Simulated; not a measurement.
# SnSb, PBE: a self-consistent calculation at fixed positions

Program: an electronic-structure code (development build), plane waves with its own PAW datasets. The cell is a known structure type with other elements put in, at an estimated volume. It was generated, and needn't be a real material.

## Input

Lengths are in Å, energies in eV and positions fractional. Keys for the starting density, mixing and convergence are left out.

```yaml
crystal:
  lattice:
    - [0.0, 2.913175, 2.913175]
    - [2.913175, 0.0, 2.913175]
    - [2.913175, 2.913175, 0.0]
  atoms:
    - { symbol: Sn, position: [0.0, 0.0, 0.0] }
    - { symbol: Sb, position: [0.5, 0.5, 0.5] }
kpoints:
  mp_grid: { grid: [5, 5, 5], shift: [0.0, 0.0, 0.0] }
magnetization:
  spin_polarized: false
scf:
  occupations: { method: fermi_dirac }
  lower_state_search: "off"
hamiltonian:
  pseudopotentials: { kind: paw }
  xc: pbe
basis:
  ecutwfc: 420
```

## Result

- Free energy: -12508.3344 eV per cell, -6254.1672 eV per atom (its zero depends on the PAW datasets)
- Energy extrapolated to zero smearing: -12508.3219 eV per cell
- Valence electrons: 29
- k-points at the start of the run: 10
- Spin: not polarised

Electrons near each atom are the smooth valence density's integral over a sphere (radii in Å: Sn 1.40, Sb 1.40). The spheres may overlap, only waves up to 11 Å⁻¹ are summed, and the values aren't ionic charges.

| Atom | Electrons |
|---|---|
| Sn 1 | 12.34 |
| Sb 2 | 13.24 |

Long-wave Fourier components of the smooth valence density, as its integral over the cell times exp(-iG·r), in electrons:

| h k l | d, Å | Re | Im |
|---|---|---|---|
| 0 0 1 | 3.364 | -0.79 | 0.00 |
| 0 1 0 | 3.364 | -0.79 | 0.00 |
| 1 0 0 | 3.364 | -0.79 | 0.00 |
| 1 1 1 | 3.364 | -0.79 | 0.00 |
| 0 1 1 | 2.913 | 16.6 | 0.00 |
| 1 0 1 | 2.913 | 16.6 | 0.00 |
| 1 1 0 | 2.913 | 16.6 | 0.00 |
| 0 1 -1 | 2.060 | 11.4 | 0.00 |
| 1 0 -1 | 2.060 | 11.4 | 0.00 |
| 1 1 2 | 2.060 | 11.4 | 0.00 |
| 1 2 1 | 2.060 | 11.4 | 0.00 |
| 1 -1 0 | 2.060 | 11.4 | 0.00 |
| 2 1 1 | 2.060 | 11.4 | 0.00 |
| 0 1 2 | 1.757 | -0.62 | 0.00 |

This state isn't known to be the ground state.
